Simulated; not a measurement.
# P4Nb4Zr4Se8Cr4Cu4, r2SCAN: a self-consistent calculation at fixed positions

Program: an electronic-structure code (development build), plane waves with its own PAW datasets. The cell is a stack of two films. It was generated, and needn't be a real material.

## Input

Lengths are in Å, energies in eV and positions fractional. Keys for the starting density, mixing and convergence are left out.

```yaml
crystal:
  lattice:
    - [3.782538, -0.112543, -0.062804]
    - [0.750824, 6.827919, -0.007876]
    - [-0.368242, 0.025479, 21.208726]
  atoms:
    - { symbol: P, position: [0.748324, 0.711838, 0.140155] }
    - { symbol: P, position: [0.241145, 0.687803, 0.33957] }
    - { symbol: P, position: [0.73827, 0.216145, 0.059106] }
    - { symbol: P, position: [0.251389, 0.199684, 0.251606] }
    - { symbol: Nb, position: [0.746994, 0.597353, 0.025496] }
    - { symbol: Nb, position: [0.257827, 0.817234, 0.227913] }
    - { symbol: Nb, position: [0.742065, 0.08584, 0.175498] }
    - { symbol: Nb, position: [0.243201, 0.315264, 0.369442] }
    - { symbol: Zr, position: [0.743398, 0.49342, 0.266153] }
    - { symbol: Zr, position: [0.251368, 0.914284, 0.068451] }
    - { symbol: Zr, position: [0.760908, 0.986634, 0.330199] }
    - { symbol: Zr, position: [0.24612, 0.413947, 0.134583] }
    - { symbol: Se, position: [0.256725, 0.365072, 0.519535] }
    - { symbol: Se, position: [0.789652, 0.290385, 0.667387] }
    - { symbol: Se, position: [0.319575, 0.208164, 0.815262] }
    - { symbol: Se, position: [0.894049, 0.11903, 0.958659] }
    - { symbol: Cr, position: [0.638085, 0.605779, 0.481573] }
    - { symbol: Cr, position: [0.166698, 0.539834, 0.630355] }
    - { symbol: Cr, position: [0.727155, 0.449828, 0.775123] }
    - { symbol: Cr, position: [0.256555, 0.375753, 0.918709] }
    - { symbol: Cu, position: [0.425139, 0.031147, 0.503035] }
    - { symbol: Cu, position: [0.966564, 0.948572, 0.651299] }
    - { symbol: Cu, position: [0.507824, 0.873386, 0.795991] }
    - { symbol: Cu, position: [0.064591, 0.795153, 0.940221] }
    - { symbol: Se, position: [0.027196, 0.848309, 0.444879] }
    - { symbol: Se, position: [0.545834, 0.759605, 0.588194] }
    - { symbol: Se, position: [0.111347, 0.696522, 0.738002] }
    - { symbol: Se, position: [0.641576, 0.608884, 0.881793] }
kpoints:
  mp_grid: { grid: [5, 3, 1], shift: [0.0, 0.5, 0.5] }
magnetization:
  spin_polarized: false
scf:
  occupations: { method: fermi_dirac, width: 0.0224 }
  lower_state_search: "off"
hamiltonian:
  pseudopotentials: { kind: paw }
  xc: r2scan
basis:
  ecutwfc: 500
```

## Result

- Free energy: -121956.4424 eV per cell, -4355.5872 eV per atom (its zero depends on the PAW datasets)
- Energy extrapolated to zero smearing: -121956.4158 eV per cell
- Valence electrons: 380
- k-points at the start of the run: 8
- Spin: not polarised

Electrons near each atom are the smooth valence density's integral over a sphere (radii in Å: P 1.39, Nb 1.40, Zr 1.40, Se 1.40, Cr 1.40, Cu 1.40). The spheres may overlap, only waves up to 11 Å⁻¹ are summed, and the values aren't ionic charges.

| Atom | Electrons |
|---|---|
| P 1 | 4.84 |
| P 2 | 4.76 |
| P 3 | 4.78 |
| P 4 | 4.87 |
| Nb 5 | 11.21 |
| Nb 6 | 11.44 |
| Nb 7 | 11.47 |
| Nb 8 | 11.13 |
| Zr 9 | 10.01 |
| Zr 10 | 10.01 |
| Zr 11 | 10.02 |
| Zr 12 | 10.00 |
| Se 13 | 15.11 |
| Se 14 | 15.09 |
| Se 15 | 15.09 |
| Se 16 | 15.22 |
| Cr 17 | 13.13 |
| Cr 18 | 13.22 |
| Cr 19 | 13.17 |
| Cr 20 | 13.18 |
| Cu 21 | 18.46 |
| Cu 22 | 18.37 |
| Cu 23 | 18.46 |
| Cu 24 | 18.62 |
| Se 25 | 15.19 |
| Se 26 | 15.22 |
| Se 27 | 15.23 |
| Se 28 | 15.24 |

Long-wave Fourier components of the smooth valence density, as its integral over the cell times exp(-iG·r), in electrons:

| h k l | d, Å | Re | Im |
|---|---|---|---|
| 0 0 1 | 21.200 | -7.61 | 47.6 |
| 0 0 2 | 10.600 | 8.36 | 4.66 |
| 0 0 3 | 7.067 | -15.1 | 18.3 |
| 0 1 0 | 6.847 | 2.92 | 31.4 |
| 0 1 1 | 6.517 | -18.3 | -16.7 |
| 0 1 -1 | 6.514 | 6.84 | 9.14 |
| 0 1 2 | 5.754 | 7.48 | 3.03 |
| 0 1 -2 | 5.749 | 4.13 | 9.36 |
| 0 0 4 | 5.300 | 16.5 | 17.4 |
| 0 1 3 | 4.920 | -0.88 | -4.08 |
| 0 1 -3 | 4.915 | 1.97 | 8.35 |
| 0 0 5 | 4.240 | -9.76 | 1.57 |
| 0 1 4 | 4.193 | 2.69 | 18.7 |
| 0 1 -4 | 4.189 | 12.3 | 2.86 |

This state isn't known to be the ground state.
